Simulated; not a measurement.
# Tl2Co2Cl6, a composed functional: a self-consistent calculation at fixed positions

Program: an electronic-structure code (development build), plane waves with its own PAW datasets. The cell is a known structure type with other elements put in, at an estimated volume. It was generated, and needn't be a real material.

## Input

Lengths are in Å, energies in eV and positions fractional. Keys for the starting density, mixing and convergence are left out.

```yaml
crystal:
  lattice:
    - [6.94537048, 0.0, 0.0]
    - [-3.47268524, 6.01486884, 0.0]
    - [0.0, 0.0, 5.75697728]
  atoms:
    - { symbol: Tl, position: [0.3333, 0.6667, 0.75] }
    - { symbol: Tl, position: [0.6666, 0.3333, 0.25] }
    - { symbol: Co, position: [0.0, 0.0, 0.0] }
    - { symbol: Co, position: [0.0, 0.0, 0.5] }
    - { symbol: Cl, position: [0.15346, 0.30692, 0.25] }
    - { symbol: Cl, position: [0.84654, 0.15346, 0.75] }
    - { symbol: Cl, position: [0.69308, 0.84654, 0.25] }
    - { symbol: Cl, position: [0.84654, 0.69308, 0.75] }
    - { symbol: Cl, position: [0.15346, 0.84654, 0.25] }
    - { symbol: Cl, position: [0.30692, 0.15346, 0.75] }
kpoints:
  mp_grid: { grid: [3, 3, 3], shift: [0.0, 0.0, 0.5] }
magnetization:
  spin_polarized: false
scf:
  occupations: { method: fermi_dirac }
  lower_state_search: "off"
hamiltonian:
  pseudopotentials: { kind: paw }
  xc: { exchange: rpbe, correlation: none }
basis:
  ecutwfc: 420
```

## Result

- Free energy: -39237.5665 eV per cell, -3923.7567 eV per atom (its zero depends on the PAW datasets)
- Energy extrapolated to zero smearing: -39237.4089 eV per cell
- Valence electrons: 102
- k-points at the start of the run: 8
- Spin: not polarised

Electrons near each atom are the smooth valence density's integral over a sphere (radii in Å: Tl 1.40, Co 1.39, Cl 1.28). The spheres may overlap, only waves up to 11 Å⁻¹ are summed, and the values aren't ionic charges.

| Atom | Electrons |
|---|---|
| Tl 1 | 11.10 |
| Tl 2 | 11.10 |
| Co 3 | 16.67 |
| Co 4 | 16.67 |
| Cl 5 | 6.27 |
| Cl 6 | 6.27 |
| Cl 7 | 6.27 |
| Cl 8 | 6.27 |
| Cl 9 | 6.27 |
| Cl 10 | 6.27 |

Long-wave Fourier components of the smooth valence density, as its integral over the cell times exp(-iG·r), in electrons:

| h k l | d, Å | Re | Im |
|---|---|---|---|
| 0 1 0 | 6.015 | 29.7 | 0.00 |
| 1 0 0 | 6.015 | 29.6 | 0.00 |
| 1 -1 0 | 6.015 | 29.6 | 0.00 |
| 0 1 1 | 4.159 | -8.61 | 0.00 |
| 0 1 -1 | 4.159 | 8.61 | 0.00 |
| 1 0 1 | 4.159 | 8.61 | 0.00 |
| 1 0 -1 | 4.159 | -8.61 | 0.00 |
| 1 -1 1 | 4.159 | -8.61 | 0.00 |
| 1 -1 -1 | 4.159 | 8.61 | 0.00 |
| 1 1 0 | 3.473 | 34.5 | 0.00 |
| 1 -2 0 | 3.473 | 34.5 | 0.00 |
| 2 -1 0 | 3.473 | 34.5 | 0.01 |
| 0 2 0 | 3.007 | 7.92 | 0.00 |
| 2 0 0 | 3.007 | 7.93 | 0.00 |

This state isn't known to be the ground state.
